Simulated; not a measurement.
# Pt4Si4, PBE: a self-consistent calculation at fixed positions

Program: an electronic-structure code (development build), plane waves with its own PAW datasets. The cell is a known structure type with other elements put in, at an estimated volume. It was generated, and needn't be a real material.

## Input

Lengths are in Å, energies in eV and positions fractional. Keys for the starting density, mixing and convergence are left out.

```yaml
crystal:
  lattice:
    - [5.543403, 0.0, 0.0]
    - [0.0, 3.583487, 0.0]
    - [0.0, 0.0, 5.897196]
  atoms:
    - { symbol: Pt, position: [0.9995, 0.25, 0.1908] }
    - { symbol: Pt, position: [0.5005, 0.75, 0.6908] }
    - { symbol: Pt, position: [0.4995, 0.25, 0.3092] }
    - { symbol: Pt, position: [0.0005, 0.75, 0.8092] }
    - { symbol: Si, position: [0.185, 0.25, 0.59] }
    - { symbol: Si, position: [0.315, 0.75, 0.09] }
    - { symbol: Si, position: [0.685, 0.25, 0.91] }
    - { symbol: Si, position: [0.815, 0.75, 0.41] }
kpoints:
  mp_grid: { grid: [3, 5, 3], shift: [0.0, 0.5, 0.0] }
magnetization:
  spin_polarized: false
scf:
  occupations: { method: methfessel_paxton, width: 0.0185 }
  lower_state_search: "off"
hamiltonian:
  pseudopotentials: { kind: paw }
  xc: pbe
basis:
  ecutwfc: 420
```

## Result

- Free energy: -52640.3954 eV per cell, -6580.0494 eV per atom (its zero depends on the PAW datasets)
- Energy extrapolated to zero smearing: -52640.3954 eV per cell
- Valence electrons: 88
- k-points at the start of the run: 12
- Spin: not polarised

Electrons near each atom are the smooth valence density's integral over a sphere (radii in Å: Pt 1.40, Si 1.40). The spheres may overlap, only waves up to 11 Å⁻¹ are summed, and the values aren't ionic charges.

| Atom | Electrons |
|---|---|
| Pt 1 | 17.36 |
| Pt 2 | 17.36 |
| Pt 3 | 17.36 |
| Pt 4 | 17.36 |
| Si 5 | 3.79 |
| Si 6 | 3.79 |
| Si 7 | 3.79 |
| Si 8 | 3.79 |

Long-wave Fourier components of the smooth valence density, as its integral over the cell times exp(-iG·r), in electrons:

| h k l | d, Å | Re | Im |
|---|---|---|---|
| 1 0 1 | 4.039 | 16.9 | 0.00 |
| 1 0 -1 | 4.039 | 16.9 | 0.00 |
| 0 1 1 | 3.062 | -38.8 | 0.00 |
| 0 1 -1 | 3.062 | 38.8 | 0.00 |
| 0 0 2 | 2.949 | -29.8 | 0.00 |
| 2 0 0 | 2.772 | 37.9 | 0.00 |
| 1 1 1 | 2.681 | 2.23 | 0.00 |
| 1 1 -1 | 2.681 | 2.23 | 0.00 |
| 1 -1 1 | 2.681 | -2.23 | 0.00 |
| 1 -1 -1 | 2.681 | -2.23 | 0.00 |
| 1 0 2 | 2.603 | -1.95 | 0.00 |
| 1 0 -2 | 2.603 | 1.95 | 0.00 |
| 2 0 1 | 2.509 | 1.14 | 0.00 |
| 2 0 -1 | 2.509 | -1.14 | 0.00 |

This state isn't known to be the ground state.
